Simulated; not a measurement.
# Se2Mo, RPBE with spin-orbit coupling: a self-consistent calculation at fixed positions

Program: an electronic-structure code (development build), plane waves with its own PAW datasets. The cell matches entry 1528933 of the Crystallography Open Database, at 0.978 times its volume per atom.

## Input

Lengths are in Å, energies in eV and positions fractional. Keys for the starting density, mixing and convergence are left out.

```yaml
crystal:
  lattice:
    - [3.267999, 0.0, 0.0]
    - [-1.633999, 2.830174, 0.0]
    - [-1.633999, 0.943391, 6.416872]
  atoms:
    - { symbol: Se, position: [0.7497, 0.2503, 0.249] }
    - { symbol: Mo, position: [0.3333, 0.6667, 0.0], spin: 2, spin_axis: [-0.2443, 0.14105, 0.95939] }
    - { symbol: Se, position: [0.5833, 0.4167, 0.75] }
kpoints:
  mp_grid: { grid: [6, 6, 3], shift: [0.0, 0.0, 0.0] }
magnetization:
  noncollinear: true
  spin_orbit: true
scf:
  occupations: { method: fermi_dirac, width: 0.1103 }
hamiltonian:
  pseudopotentials: { kind: paw_fr }
  xc: rpbe
basis:
  ecutwfc: 420
```

## Result

- Free energy: -15916.4562 eV per cell, -5305.4854 eV per atom (its zero depends on the PAW datasets)
- Energy extrapolated to zero smearing: -15916.4555 eV per cell
- Valence electrons: 46
- k-points at the start of the run: 108
- Spin: spinor wavefunctions, with every site's spin moment under 0.01 μB

Electrons near each atom are the smooth valence density's integral over a sphere (radii in Å: Se 1.40, Mo 1.40). The spheres may overlap, only waves up to 11 Å⁻¹ are summed, and the values aren't ionic charges.

| Atom | Electrons |
|---|---|
| Se 1 | 15.31 |
| Mo 2 | 12.99 |
| Se 3 | 15.30 |

Long-wave Fourier components of the smooth valence density, as its integral over the cell times exp(-iG·r), in electrons:

| h k l | d, Å | Re | Im |
|---|---|---|---|
| 0 0 1 | 6.417 | 12.2 | 0.00 |
| 0 0 2 | 3.208 | -14.4 | -0.14 |
| 0 1 0 | 2.800 | -12.6 | -9.39 |
| 1 0 0 | 2.800 | -12.6 | 9.39 |
| 1 -1 -1 | 2.800 | -12.6 | -9.40 |
| 0 1 1 | 2.715 | -8.53 | -2.87 |
| 1 0 -1 | 2.715 | -8.53 | 2.87 |
| 1 -1 0 | 2.715 | -8.53 | -2.86 |
| 0 1 -1 | 2.440 | 1.72 | 13.2 |
| 1 0 1 | 2.440 | 1.72 | -13.2 |
| 1 -1 -2 | 2.440 | 1.71 | 13.2 |
| 0 1 2 | 2.280 | 4.87 | 17.9 |
| 1 0 -2 | 2.280 | 4.87 | -17.9 |
| 1 -1 1 | 2.280 | 4.87 | 17.9 |

This state isn't known to be the ground state.
